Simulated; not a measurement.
# Ca2H2Br2, r2SCAN: a self-consistent calculation at fixed positions

Program: an electronic-structure code (development build), plane waves with its own PAW datasets. The cell matches entry 9009166 of the Crystallography Open Database, at 0.988 times its volume per atom.

## Input

Lengths are in Å, energies in eV and positions fractional. Keys for the starting density, mixing and convergence are left out.

```yaml
crystal:
  lattice:
    - [3.843055, 0.0, 0.0]
    - [0.0, 3.843055, 0.0]
    - [0.0, 0.0, 7.880356]
  atoms:
    - { symbol: Ca, position: [0.0, 0.5, 0.14] }
    - { symbol: Ca, position: [0.5, 0.0, 0.86] }
    - { symbol: H, position: [0.0, 0.0, 0.0] }
    - { symbol: H, position: [0.5, 0.5, 0.0] }
    - { symbol: Br, position: [0.0, 0.5, 0.67] }
    - { symbol: Br, position: [0.5, 0.0, 0.33] }
kpoints:
  mp_grid: { grid: [5, 5, 3], shift: [0.0, 0.0, 0.5] }
magnetization:
  spin_polarized: false
scf:
  occupations: { method: fermi_dirac }
  lower_state_search: "off"
hamiltonian:
  pseudopotentials: { kind: paw }
  xc: r2scan
basis:
  ecutwfc: 500
```

## Result

- Free energy: -9269.9071 eV per cell, -1544.9845 eV per atom (its zero depends on the PAW datasets)
- Energy extrapolated to zero smearing: -9269.9071 eV per cell
- Valence electrons: 36
- k-points at the start of the run: 12
- Spin: not polarised

Electrons near each atom are the smooth valence density's integral over a sphere (radii in Å: Ca 1.40, H 0.66, Br 1.40). The spheres may overlap, only waves up to 11 Å⁻¹ are summed, and the values aren't ionic charges.

| Atom | Electrons |
|---|---|
| Ca 1 | 8.44 |
| Ca 2 | 8.44 |
| H 3 | 0.72 |
| H 4 | 0.72 |
| Br 5 | 6.13 |
| Br 6 | 6.13 |

Long-wave Fourier components of the smooth valence density, as its integral over the cell times exp(-iG·r), in electrons:

| h k l | d, Å | Re | Im |
|---|---|---|---|
| 0 0 1 | 7.880 | 7.30 | 0.00 |
| 0 0 2 | 3.940 | -5.21 | 0.00 |
| 0 1 1 | 3.454 | 0.00 | 3.13 |
| 0 1 -1 | 3.454 | 0.00 | -3.13 |
| 1 0 1 | 3.454 | 0.00 | -3.13 |
| 1 0 -1 | 3.454 | 0.00 | 3.13 |
| 0 1 2 | 2.751 | 0.00 | 14.3 |
| 0 1 -2 | 2.751 | 0.00 | -14.3 |
| 1 0 2 | 2.751 | 0.00 | -14.3 |
| 1 0 -2 | 2.751 | 0.00 | 14.3 |
| 1 1 0 | 2.717 | -13.3 | 0.00 |
| 1 -1 0 | 2.717 | -13.3 | 0.00 |
| 0 0 3 | 2.627 | -3.07 | 0.00 |
| 1 1 1 | 2.569 | -2.85 | 0.00 |

This state isn't known to be the ground state.
